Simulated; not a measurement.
# Br4Au4, revPBE with spin-orbit coupling: a self-consistent calculation at fixed positions

Program: an electronic-structure code (development build), plane waves with its own PAW datasets. The cell is strained, with displaced atoms. It was generated, and needn't be a real material.

## Input

Lengths are in Å, energies in eV and positions fractional. Keys for the starting density, mixing and convergence are left out.

```yaml
crystal:
  lattice:
    - [4.437468, 0.050599, 0.087316]
    - [0.050599, 4.208364, 0.108263]
    - [0.246866, 0.30609, 12.390811]
  atoms:
    - { symbol: Br, position: [0.221008, 0.208272, 0.162849] }
    - { symbol: Br, position: [0.216206, 0.207955, 0.6625] }
    - { symbol: Br, position: [0.74407, 0.772567, 0.354093] }
    - { symbol: Br, position: [0.712358, 0.801964, 0.839495] }
    - { symbol: Au, position: [0.018308, 0.948947, 0.994835] }
    - { symbol: Au, position: [0.487491, 0.981687, 0.482142] }
    - { symbol: Au, position: [0.463363, 0.531588, 0.001175] }
    - { symbol: Au, position: [0.97789, 0.464736, 0.498013] }
kpoints:
  mp_grid: { grid: [4, 4, 2], shift: [0.0, 0.5, 0.5] }
magnetization:
  noncollinear: true
  spin_orbit: true
scf:
  occupations: { method: fermi_dirac }
hamiltonian:
  pseudopotentials: { kind: paw_fr }
  xc: revpbe
basis:
  ecutwfc: 420
```

## Result

- Free energy: -63939.1186 eV per cell, -7992.3898 eV per atom (its zero depends on the PAW datasets)
- Energy extrapolated to zero smearing: -63939.1185 eV per cell
- Valence electrons: 104
- k-points at the start of the run: 16
- Spin: spinor wavefunctions, with every site's spin moment under 0.01 μB

Electrons near each atom are the smooth valence density's integral over a sphere (radii in Å: Br 1.40, Au 1.40). The spheres may overlap, only waves up to 11 Å⁻¹ are summed, and the values aren't ionic charges.

| Atom | Electrons |
|---|---|
| Br 1 | 6.05 |
| Br 2 | 6.06 |
| Br 3 | 6.57 |
| Br 4 | 6.10 |
| Au 5 | 17.79 |
| Au 6 | 18.03 |
| Au 7 | 17.80 |
| Au 8 | 17.83 |

Long-wave Fourier components of the smooth valence density, as its integral over the cell times exp(-iG·r), in electrons:

| h k l | d, Å | Re | Im |
|---|---|---|---|
| 0 0 1 | 12.372 | -0.40 | -1.47 |
| 0 0 2 | 6.186 | 57.5 | 5.42 |
| 1 0 0 | 4.434 | 0.77 | -4.23 |
| 1 0 1 | 4.226 | -0.48 | -4.89 |
| 0 1 0 | 4.204 | 4.07 | 5.94 |
| 0 0 3 | 4.124 | 0.45 | -5.39 |
| 1 0 -1 | 4.124 | 0.00 | -7.64 |
| 0 1 1 | 4.042 | -0.31 | 8.25 |
| 0 1 -1 | 3.921 | -0.18 | 8.58 |
| 1 0 2 | 3.672 | -13.1 | -6.88 |
| 0 1 2 | 3.560 | -15.4 | 9.74 |
| 1 0 -2 | 3.540 | 13.0 | 0.83 |
| 0 1 -2 | 3.399 | 10.7 | 2.63 |
| 0 0 4 | 3.093 | 38.7 | 8.22 |

This state isn't known to be the ground state.
